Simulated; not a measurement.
# K3InF6, LC-ωPBE: a self-consistent calculation at fixed positions

Program: an electronic-structure code (development build), plane waves with its own PAW datasets. The cell is a known structure type with other elements put in, at an estimated volume. It was generated, and needn't be a real material.

## Input

Lengths are in Å, energies in eV and positions fractional. Keys for the starting density, mixing and convergence are left out.

```yaml
crystal:
  lattice:
    - [0.0, 4.38339, 4.38339]
    - [4.38339, 0.0, 4.38339]
    - [4.38339, 4.38339, 0.0]
  atoms:
    - { symbol: K, position: [0.25, 0.25, 0.25] }
    - { symbol: K, position: [0.75, 0.75, 0.75] }
    - { symbol: K, position: [0.0, 0.0, 0.0] }
    - { symbol: In, position: [0.5, 0.5, 0.5] }
    - { symbol: F, position: [0.7098, 0.2902, 0.2902] }
    - { symbol: F, position: [0.2902, 0.7098, 0.2902] }
    - { symbol: F, position: [0.2902, 0.7098, 0.7098] }
    - { symbol: F, position: [0.7098, 0.2902, 0.7098] }
    - { symbol: F, position: [0.2902, 0.2902, 0.7098] }
    - { symbol: F, position: [0.7098, 0.7098, 0.2902] }
kpoints:
  mp_grid: { grid: [2, 2, 2], shift: [0, 0, 0] }
magnetization:
  spin_polarized: false
scf:
  occupations: { method: fermi_dirac }
hamiltonian:
  pseudopotentials: { kind: paw }
  xc: lc_wpbe
basis:
  ecutwfc: 420
```

## Result

The hybrid ran on the mesh above. Its free energy and density were then corrected to a 4×4×4 mesh, by adding the change that a PBE run showed between the two meshes.

- Free energy: -15079.6725 eV per cell, -1507.9672 eV per atom (its zero depends on the PAW datasets)
- Valence electrons: 82
- k-points at the start of the run: 3
- Spin: not polarised

Electrons near each atom are the smooth valence density's integral over a sphere (radii in Å: K 1.40, In 1.40, F 0.96). The spheres may overlap, only waves up to 11 Å⁻¹ are summed, and the values aren't ionic charges.

| Atom | Electrons |
|---|---|
| K 1 | 7.78 |
| K 2 | 7.78 |
| K 3 | 7.91 |
| In 4 | 13.81 |
| F 5 | 6.84 |
| F 6 | 6.84 |
| F 7 | 6.84 |
| F 8 | 6.84 |
| F 9 | 6.84 |
| F 10 | 6.84 |

Long-wave Fourier components of the smooth valence density, as the integral over the cell of the density times exp(-iG·r), in electrons:

| h k l | d, Å | Re | Im |
|---|---|---|---|
| 0 0 1 | 5.061 | -13.0 | 0.00 |
| 0 1 0 | 5.061 | -13.0 | 0.00 |
| 1 0 0 | 5.061 | -13.0 | 0.00 |
| 1 1 1 | 5.061 | -13.0 | 0.00 |
| 0 1 1 | 4.383 | 17.6 | 0.00 |
| 1 0 1 | 4.383 | 17.6 | 0.00 |
| 1 1 0 | 4.383 | 17.6 | 0.00 |
| 0 1 -1 | 3.099 | 14.8 | 0.00 |
| 1 0 -1 | 3.099 | 14.8 | 0.00 |
| 1 1 2 | 3.099 | 14.8 | 0.00 |
| 1 2 1 | 3.099 | 14.8 | 0.00 |
| 1 -1 0 | 3.099 | 14.8 | 0.00 |
| 2 1 1 | 3.099 | 14.8 | 0.00 |
| 0 1 2 | 2.643 | -0.36 | 0.00 |

This state isn't known to be the ground state.
